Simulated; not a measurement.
# Cu2CaS2, PBE: a self-consistent calculation at fixed positions

Program: an electronic-structure code (development build), plane waves with its own PAW datasets. The cell is strained, with displaced atoms. It was generated, and needn't be a real material.

## Input

Lengths are in Å, energies in eV and positions fractional. Keys for the starting density, mixing and convergence are left out.

```yaml
crystal:
  lattice:
    - [1.996357, 3.462349, 0.039161]
    - [-2.012092, 3.471433, 0.029749]
    - [0.015582, 0.065868, 6.541691]
  atoms:
    - { symbol: Cu, position: [0.325996, 0.359278, 0.369383] }
    - { symbol: Cu, position: [0.693223, 0.663786, 0.617003] }
    - { symbol: Ca, position: [0.00631, 0.998087, 0.003913] }
    - { symbol: S, position: [0.282545, 0.387924, 0.71899] }
    - { symbol: S, position: [0.760656, 0.593076, 0.236206] }
kpoints:
  mp_grid: { grid: [5, 5, 3], shift: [0.5, 0.0, 0.0] }
magnetization:
  spin_polarized: false
scf:
  occupations: { method: fermi_dirac }
hamiltonian:
  pseudopotentials: { kind: paw }
  xc: pbe
basis:
  ecutwfc: 420
```

## Result

- Free energy: -16875.4981 eV per cell, -3375.0996 eV per atom (its zero depends on the PAW datasets)
- Energy extrapolated to zero smearing: -16875.4981 eV per cell
- Valence electrons: 60
- k-points at the start of the run: 38
- Spin: not polarised

Electrons near each atom are the smooth valence density's integral over a sphere (radii in Å: Cu 1.40, Ca 1.40, S 1.32). The spheres may overlap, only waves up to 11 Å⁻¹ are summed, and the values aren't ionic charges.

| Atom | Electrons |
|---|---|
| Cu 1 | 18.66 |
| Cu 2 | 18.59 |
| Ca 3 | 8.49 |
| S 4 | 5.52 |
| S 5 | 5.53 |

Long-wave Fourier components of the smooth valence density, as its integral over the cell times exp(-iG·r), in electrons:

| h k l | d, Å | Re | Im |
|---|---|---|---|
| 0 0 1 | 6.541 | -17.4 | -1.36 |
| 0 1 0 | 3.477 | -16.8 | 1.06 |
| 1 1 0 | 3.466 | -13.0 | 2.18 |
| 1 0 0 | 3.463 | -6.58 | 0.60 |
| 0 0 2 | 3.270 | 0.62 | -1.97 |
| 1 1 1 | 3.088 | 29.7 | -3.17 |
| 1 0 1 | 3.079 | 0.82 | -0.15 |
| 0 1 1 | 3.078 | 4.32 | 0.78 |
| 0 1 -1 | 3.063 | 31.4 | -2.87 |
| 1 0 -1 | 3.043 | 27.6 | -1.38 |
| 1 1 -1 | 3.038 | 3.38 | 0.18 |
| 1 1 2 | 2.403 | -15.9 | 1.13 |
| 1 0 2 | 2.395 | 28.1 | 0.14 |
| 0 1 2 | 2.389 | 27.6 | 0.89 |

This state isn't known to be the ground state.
